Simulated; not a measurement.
# Pd3AuB, r2SCAN: a self-consistent calculation at fixed positions

Program: an electronic-structure code (development build), plane waves with its own PAW datasets. The cell is a crystal's, with a point defect. It was generated, and needn't be a real material.

## Input

Lengths are in Å, energies in eV and positions fractional. Keys for the starting density, mixing and convergence are left out.

```yaml
crystal:
  lattice:
    - [3.959289, 0.000249, 7.9e-05]
    - [0.000249, 3.956614, 0.00157]
    - [7.9e-05, 0.00157, 3.956058]
  atoms:
    - { symbol: Pd, position: [0.991866, 0.006221, 0.998204] }
    - { symbol: Pd, position: [0.010497, 0.523865, 0.509435] }
    - { symbol: Au, position: [0.504438, 0.97113, 0.505829] }
    - { symbol: Pd, position: [0.484096, 0.503358, 0.993467] }
    - { symbol: B, position: [0.484118, 0.479219, 0.482643] }
kpoints:
  mp_grid: { grid: [5, 5, 5], shift: [0.5, 0.0, 0.0] }
magnetization:
  spin_polarized: false
scf:
  occupations: { method: fermi_dirac }
  lower_state_search: "off"
hamiltonian:
  pseudopotentials: { kind: paw }
  xc: r2scan
basis:
  ecutwfc: 500
```

## Result

- Free energy: -34275.5800 eV per cell, -6855.1160 eV per atom (its zero depends on the PAW datasets)
- Energy extrapolated to zero smearing: -34275.5478 eV per cell
- Valence electrons: 76
- k-points at the start of the run: 63
- Spin: not polarised

Electrons near each atom are the smooth valence density's integral over a sphere (radii in Å: Pd 1.40, Au 1.40, B 1.15). The spheres may overlap, only waves up to 11 Å⁻¹ are summed, and the values aren't ionic charges.

| Atom | Electrons |
|---|---|
| Pd 1 | 17.45 |
| Pd 2 | 17.90 |
| Au 3 | 18.48 |
| Pd 4 | 17.88 |
| B 5 | 4.14 |

Long-wave Fourier components of the smooth valence density, as its integral over the cell times exp(-iG·r), in electrons:

| h k l | d, Å | Re | Im |
|---|---|---|---|
| 1 0 0 | 3.959 | -2.08 | -1.40 |
| 0 1 0 | 3.957 | -1.56 | 4.13 |
| 0 0 1 | 3.956 | -2.08 | 1.85 |
| 1 1 0 | 2.799 | 1.63 | 1.98 |
| 0 1 1 | 2.799 | 1.15 | -4.09 |
| 1 0 1 | 2.799 | 1.35 | 0.11 |
| 1 -1 0 | 2.799 | 1.46 | 3.67 |
| 1 0 -1 | 2.798 | 1.24 | -0.03 |
| 0 1 -1 | 2.796 | 1.53 | -3.23 |
| 1 1 1 | 2.285 | 34.1 | -0.41 |
| 1 -1 -1 | 2.285 | 34.3 | 1.27 |
| 1 1 -1 | 2.284 | 34.2 | 0.48 |
| 1 -1 1 | 2.284 | 34.1 | 0.34 |
| 2 0 0 | 1.980 | 29.0 | 0.95 |

This state isn't known to be the ground state.
